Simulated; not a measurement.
# HgCaLi, PBE: a self-consistent calculation at fixed positions

Program: an electronic-structure code (development build), plane waves with its own PAW datasets. The cell is a known structure type with other elements put in, then strained and with its atoms displaced. It was generated, and needn't be a real material.

## Input

Lengths are in Å, energies in eV and positions fractional. Keys for the starting density, mixing and convergence are left out.

```yaml
crystal:
  lattice:
    - [0.008707, 5.432026, -0.015114]
    - [5.422977, 0.008707, -0.008078]
    - [2.724344, 2.736275, -5.734384]
  atoms:
    - { symbol: Hg, position: [0.967044, 0.982744, 0.995759] }
    - { symbol: Ca, position: [0.240733, 0.720773, 0.504126] }
    - { symbol: Li, position: [0.5024, 0.521008, 0.998788] }
kpoints:
  mp_grid: { grid: [4, 4, 3], shift: [0.0, 0.5, 0.0] }
magnetization:
  spin_polarized: false
scf:
  occupations: { method: fermi_dirac }
  lower_state_search: "off"
hamiltonian:
  pseudopotentials: { kind: paw }
  xc: pbe
basis:
  ecutwfc: 420
```

## Result

- Free energy: -15833.9917 eV per cell, -5277.9972 eV per atom (its zero depends on the PAW datasets)
- Energy extrapolated to zero smearing: -15833.9523 eV per cell
- Valence electrons: 33
- k-points at the start of the run: 24
- Spin: not polarised

Electrons near each atom are the smooth valence density's integral over a sphere (radii in Å: Hg 1.40, Ca 1.40, Li 1.40). The spheres may overlap, only waves up to 11 Å⁻¹ are summed, and the values aren't ionic charges.

| Atom | Electrons |
|---|---|
| Hg 1 | 18.45 |
| Ca 2 | 8.20 |
| Li 3 | 2.24 |

Long-wave Fourier components of the smooth valence density, as its integral over the cell times exp(-iG·r), in electrons:

| h k l | d, Å | Re | Im |
|---|---|---|---|
| 0 0 1 | 5.723 | 11.9 | 0.69 |
| 1 0 1 | 4.918 | 13.7 | 11.3 |
| 0 1 1 | 4.906 | 15.4 | -4.75 |
| 1 0 0 | 4.897 | 14.4 | -3.90 |
| 0 1 0 | 4.895 | 12.9 | 9.32 |
| 1 1 1 | 3.844 | 9.49 | 3.27 |
| 1 -1 0 | 3.832 | 10.2 | 2.52 |
| 1 1 2 | 3.200 | 19.7 | 5.60 |
| 1 -1 1 | 3.187 | 20.5 | 0.99 |
| 1 1 0 | 3.182 | 19.8 | 5.18 |
| 1 -1 -1 | 3.181 | 20.6 | 0.56 |
| 1 0 2 | 3.130 | 10.8 | -2.35 |
| 0 1 2 | 3.125 | 10.2 | 7.90 |
| 0 1 -1 | 3.116 | 12.2 | -4.24 |

This state isn't known to be the ground state.
